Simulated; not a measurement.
# Te4Pr2Se2, PBE: a self-consistent calculation at fixed positions

Program: an electronic-structure code (development build), plane waves with its own PAW datasets. The cell matches entry 1537057 of the Crystallography Open Database, at 0.972 times its volume per atom.

## Input

Lengths are in Å, energies in eV and positions fractional. Keys for the starting density, mixing and convergence are left out.

```yaml
crystal:
  lattice:
    - [2.11025634, 12.41094199, 0.0]
    - [2.11025634, -12.41094199, 0.0]
    - [0.0, 0.0, -4.21952218]
  atoms:
    - { symbol: Te, position: [0.57264, 0.42736, 0.75] }
    - { symbol: Te, position: [0.42736, 0.57264, 0.25] }
    - { symbol: Te, position: [0.92749, 0.07251, 0.75] }
    - { symbol: Te, position: [0.07251, 0.92749, 0.25] }
    - { symbol: Pr, position: [0.1772, 0.8228, 0.75], spin: 2.0 }
    - { symbol: Pr, position: [0.8228, 0.1772, 0.25], spin: 2.0 }
    - { symbol: Se, position: [0.29636, 0.70364, 0.75] }
    - { symbol: Se, position: [0.70364, 0.29636, 0.25] }
kpoints:
  mp_grid: { grid: [4, 4, 4], shift: [0.0, 0.0, 0.5] }
magnetization:
  spin_polarized: true
scf:
  occupations: { method: fermi_dirac }
hamiltonian:
  pseudopotentials: { kind: paw }
  xc: pbe
basis:
  ecutwfc: 420
```

## Result

- Free energy: -52736.1941 eV per cell, -6592.0243 eV per atom (its zero depends on the PAW datasets)
- Energy extrapolated to zero smearing: -52735.9985 eV per cell
- Valence electrons: 122
- k-points at the start of the run: 32 (the crystal's symmetry wasn't imposed)
- Spin: collinear
- Total spin moment of the cell: about 4.0 μB

Electrons near each atom are the smooth valence density's integral over a sphere (radii in Å: Te 1.40, Pr 1.40, Se 1.40). The spheres may overlap, only waves up to 11 Å⁻¹ are summed, and the values aren't ionic charges. The spin moments are the program's own, from other spheres that don't overlap.

| Atom | Electrons | Spin moment, μB |
|---|---|---|
| Te 1 | 14.10 | -0.02 |
| Te 2 | 14.10 | -0.02 |
| Te 3 | 14.10 | -0.02 |
| Te 4 | 14.10 | -0.02 |
| Pr 5 | 10.41 | 2.03 |
| Pr 6 | 10.41 | 2.03 |
| Se 7 | 15.12 | -0.06 |
| Se 8 | 15.12 | -0.06 |

Long-wave Fourier components of the smooth valence density, as its integral over the cell times exp(-iG·r), in electrons:

| h k l | d, Å | Re | Im |
|---|---|---|---|
| 1 -1 0 | 12.411 | -3.26 | 0.00 |
| 2 -2 0 | 6.205 | -7.67 | 0.00 |
| 0 1 0 | 4.161 | -0.35 | 0.00 |
| 1 0 0 | 4.161 | -0.35 | 0.00 |
| 3 -3 0 | 4.137 | -23.6 | 0.00 |
| 1 -1 1 | 3.995 | -1.73 | 0.00 |
| 1 -1 -1 | 3.995 | 1.73 | 0.00 |
| 1 -2 0 | 3.760 | 4.73 | 0.00 |
| 2 -1 0 | 3.760 | 4.74 | 0.00 |
| 2 -2 1 | 3.489 | 8.89 | 0.00 |
| 2 -2 -1 | 3.489 | -8.89 | 0.00 |
| 2 -3 0 | 3.216 | -13.4 | 0.00 |
| 3 -2 0 | 3.216 | -13.4 | 0.00 |
| 4 -4 0 | 3.103 | -58.7 | 0.00 |

This state isn't known to be the ground state. An open f shell has many self-consistent states, and a run often ends in a higher one.
